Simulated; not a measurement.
# Cl8Na4Mn2, PBE: a self-consistent calculation at fixed positions

Program: an electronic-structure code (development build), plane waves with its own PAW datasets. The cell is strained, with displaced atoms. It was generated, and needn't be a real material.

## Input

Lengths are in Å, energies in eV and positions fractional. Keys for the starting density, mixing and convergence are left out.

```yaml
crystal:
  lattice:
    - [6.808738, 0.101286, 0.104878]
    - [0.173341, 11.793447, 0.279813]
    - [0.058417, 0.091069, 3.991694]
  atoms:
    - { symbol: Cl, position: [0.092846, 0.216106, 0.016386] }
    - { symbol: Cl, position: [0.886719, 0.780339, 0.042978] }
    - { symbol: Cl, position: [0.630517, 0.306649, 0.948858] }
    - { symbol: Cl, position: [0.379517, 0.70922, 0.003501] }
    - { symbol: Na, position: [0.36821, 0.171122, 0.493529] }
    - { symbol: Na, position: [0.613384, 0.818421, 0.526023] }
    - { symbol: Na, position: [0.941519, 0.31504, 0.44642] }
    - { symbol: Na, position: [0.11599, 0.669837, 0.46752] }
    - { symbol: Mn, position: [0.027499, 0.009223, 0.958248] }
    - { symbol: Mn, position: [0.483718, 0.501222, 0.024014] }
    - { symbol: Cl, position: [0.254877, 0.941585, 0.504092] }
    - { symbol: Cl, position: [0.80208, 0.056432, 0.520314] }
    - { symbol: Cl, position: [0.714226, 0.531771, 0.441442] }
    - { symbol: Cl, position: [0.26833, 0.449642, 0.509177] }
kpoints:
  mp_grid: { grid: [3, 2, 5], shift: [0.0, 0.5, 0.0] }
magnetization:
  spin_polarized: true
scf:
  occupations: { method: gaussian, width: 0.0295 }
hamiltonian:
  pseudopotentials: { kind: paw }
  xc: pbe
basis:
  ecutwfc: 420
```

## Result

- Free energy: -22398.8866 eV per cell, -1599.9205 eV per atom (its zero depends on the PAW datasets)
- Energy extrapolated to zero smearing: -22398.8866 eV per cell
- Valence electrons: 122
- k-points at the start of the run: 15
- Spin: collinear
- Total spin moment of the cell: about 0.0 μB

Electrons near each atom are the smooth valence density's integral over a sphere (radii in Å: Cl 1.28, Na 1.40, Mn 1.40). The spheres may overlap, only waves up to 11 Å⁻¹ are summed, and the values aren't ionic charges. The spin moments are the program's own, from other spheres that don't overlap.

| Atom | Electrons | Spin moment, μB |
|---|---|---|
| Cl 1 | 6.30 | -0.04 |
| Cl 2 | 6.23 | -0.03 |
| Cl 3 | 6.24 | 0.04 |
| Cl 4 | 6.27 | 0.04 |
| Na 5 | 8.19 | 0.00 |
| Na 6 | 8.24 | 0.00 |
| Na 7 | 8.40 | 0.00 |
| Na 8 | 8.29 | 0.00 |
| Mn 9 | 13.80 | -4.29 |
| Mn 10 | 13.93 | 4.24 |
| Cl 11 | 6.23 | -0.06 |
| Cl 12 | 6.24 | -0.07 |
| Cl 13 | 6.26 | 0.07 |
| Cl 14 | 6.27 | 0.06 |

Long-wave Fourier components of the smooth valence density, as its integral over the cell times exp(-iG·r), in electrons:

| h k l | d, Å | Re | Im |
|---|---|---|---|
| 0 1 0 | 11.780 | -1.76 | -1.25 |
| 1 0 0 | 6.804 | 2.71 | -6.30 |
| 1 1 0 | 5.966 | 22.7 | -5.68 |
| 0 2 0 | 5.890 | 5.36 | -1.21 |
| 1 -1 0 | 5.821 | 23.8 | 3.85 |
| 1 2 0 | 4.518 | -13.5 | -5.46 |
| 1 -2 0 | 4.392 | 6.39 | 0.15 |
| 0 0 1 | 3.987 | -5.65 | -2.86 |
| 0 3 0 | 3.927 | -0.44 | -3.57 |
| 0 1 1 | 3.830 | -0.67 | 8.20 |
| 0 1 -1 | 3.725 | -2.16 | -7.82 |
| 1 0 1 | 3.484 | -0.76 | -0.13 |
| 1 3 0 | 3.444 | 38.3 | -2.37 |
| 2 0 0 | 3.402 | 14.4 | -1.50 |

This state isn't known to be the ground state.
